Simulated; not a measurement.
# Bi3GeN, a composed functional: a self-consistent calculation at fixed positions

Program: an electronic-structure code (development build), plane waves with its own PAW datasets. The cell is a known structure type with other elements put in, at an estimated volume. It was generated, and needn't be a real material.

## Input

Lengths are in Å, energies in eV and positions fractional. Keys for the starting density, mixing and convergence are left out.

```yaml
crystal:
  lattice:
    - [5.173942, 0.0, 0.0]
    - [0.0, 5.173942, 0.0]
    - [0.0, 0.0, 5.173942]
  atoms:
    - { symbol: Bi, position: [0.0, 0.5, 0.5] }
    - { symbol: Bi, position: [0.5, 0.0, 0.5] }
    - { symbol: Bi, position: [0.5, 0.5, 0.0] }
    - { symbol: Ge, position: [0.5, 0.5, 0.5] }
    - { symbol: "N", position: [0.0, 0.0, 0.0] }
kpoints:
  mp_grid: { grid: [4, 4, 4], shift: [0.5, 0.5, 0.5] }
magnetization:
  spin_polarized: false
scf:
  occupations: { method: gaussian, width: 0.0206 }
  lower_state_search: "off"
hamiltonian:
  pseudopotentials: { kind: paw }
  xc: { exchange: r2scan, correlation: pbe }
basis:
  ecutwfc: 500
```

## Result

- Free energy: -41904.0729 eV per cell, -8380.8146 eV per atom (its zero depends on the PAW datasets)
- Energy extrapolated to zero smearing: -41904.0703 eV per cell
- Valence electrons: 64
- k-points at the start of the run: 4
- Spin: not polarised

Electrons near each atom are the smooth valence density's integral over a sphere (radii in Å: Bi 1.40, Ge 1.40, N 1.02). The spheres may overlap, only waves up to 11 Å⁻¹ are summed, and the values aren't ionic charges.

| Atom | Electrons |
|---|---|
| Bi 1 | 12.84 |
| Bi 2 | 12.84 |
| Bi 3 | 12.84 |
| Ge 4 | 13.56 |
| N 5 | 4.18 |

Long-wave Fourier components of the smooth valence density, as its integral over the cell times exp(-iG·r), in electrons:

| h k l | d, Å | Re | Im |
|---|---|---|---|
| 0 0 1 | 5.174 | -19.3 | 0.00 |
| 0 1 0 | 5.174 | -19.3 | 0.00 |
| 1 0 0 | 5.174 | -19.3 | 0.00 |
| 0 1 1 | 3.659 | 5.22 | 0.00 |
| 0 1 -1 | 3.659 | 5.22 | 0.00 |
| 1 0 1 | 3.659 | 5.22 | 0.00 |
| 1 0 -1 | 3.659 | 5.22 | 0.00 |
| 1 1 0 | 3.659 | 5.22 | 0.00 |
| 1 -1 0 | 3.659 | 5.22 | 0.00 |
| 1 1 1 | 2.987 | 17.0 | 0.00 |
| 1 1 -1 | 2.987 | 17.0 | 0.00 |
| 1 -1 1 | 2.987 | 17.0 | 0.00 |
| 1 -1 -1 | 2.987 | 17.0 | 0.00 |
| 0 0 2 | 2.587 | 31.4 | 0.00 |

This state isn't known to be the ground state.
